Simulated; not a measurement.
# N, PBEsol: a self-consistent calculation at fixed positions

Program: an electronic-structure code (development build), plane waves with its own PAW datasets. The cell is a known structure type with other elements put in, at an estimated volume. It was generated, and needn't be a real material.

## Input

Lengths are in Å, energies in eV and positions fractional. Keys for the starting density, mixing and convergence are left out.

```yaml
crystal:
  lattice:
    - [-1.207616, 1.207616, 1.207616]
    - [1.207616, -1.207616, 1.207616]
    - [1.207616, 1.207616, -1.207616]
  atoms:
    - { symbol: "N", position: [0.0, 0.0, 0.0] }
kpoints:
  mp_grid: { grid: [10, 10, 10], shift: [0.0, 0.0, 0.0] }
magnetization:
  spin_polarized: false
scf:
  occupations: { method: gaussian, width: 0.1577 }
  lower_state_search: "off"
hamiltonian:
  pseudopotentials: { kind: paw }
  xc: pbesol
basis:
  ecutwfc: 420
```

## Result

- Free energy: -374.4187 eV per cell, -374.4187 eV per atom (its zero depends on the PAW datasets)
- Energy extrapolated to zero smearing: -374.4139 eV per cell
- Valence electrons: 5
- k-points at the start of the run: 47
- Spin: not polarised

Electrons near each atom are the smooth valence density's integral over a sphere (radii in Å: N 1.02). The spheres may overlap, only waves up to 11 Å⁻¹ are summed, and the values aren't ionic charges.

| Atom | Electrons |
|---|---|
| N 1 | 4.31 |

Long-wave Fourier components of the smooth valence density, as its integral over the cell times exp(-iG·r), in electrons:

| h k l | d, Å | Re | Im |
|---|---|---|---|
| 0 0 1 | 1.708 | 1.38 | 0.00 |
| 0 1 0 | 1.708 | 1.38 | 0.00 |
| 0 1 -1 | 1.708 | 1.38 | 0.00 |
| 1 0 0 | 1.708 | 1.38 | 0.00 |
| 1 0 -1 | 1.708 | 1.38 | 0.00 |
| 1 -1 0 | 1.708 | 1.38 | 0.00 |
| 1 1 -1 | 1.208 | 0.46 | 0.00 |
| 1 -1 1 | 1.208 | 0.46 | 0.00 |
| 1 -1 -1 | 1.208 | 0.46 | 0.00 |
| 0 1 1 | 0.986 | 0.18 | 0.00 |
| 0 1 -2 | 0.986 | 0.18 | 0.00 |
| 0 2 -1 | 0.986 | 0.18 | 0.00 |
| 1 0 1 | 0.986 | 0.18 | 0.00 |
| 1 0 -2 | 0.986 | 0.18 | 0.00 |

This state isn't known to be the ground state.
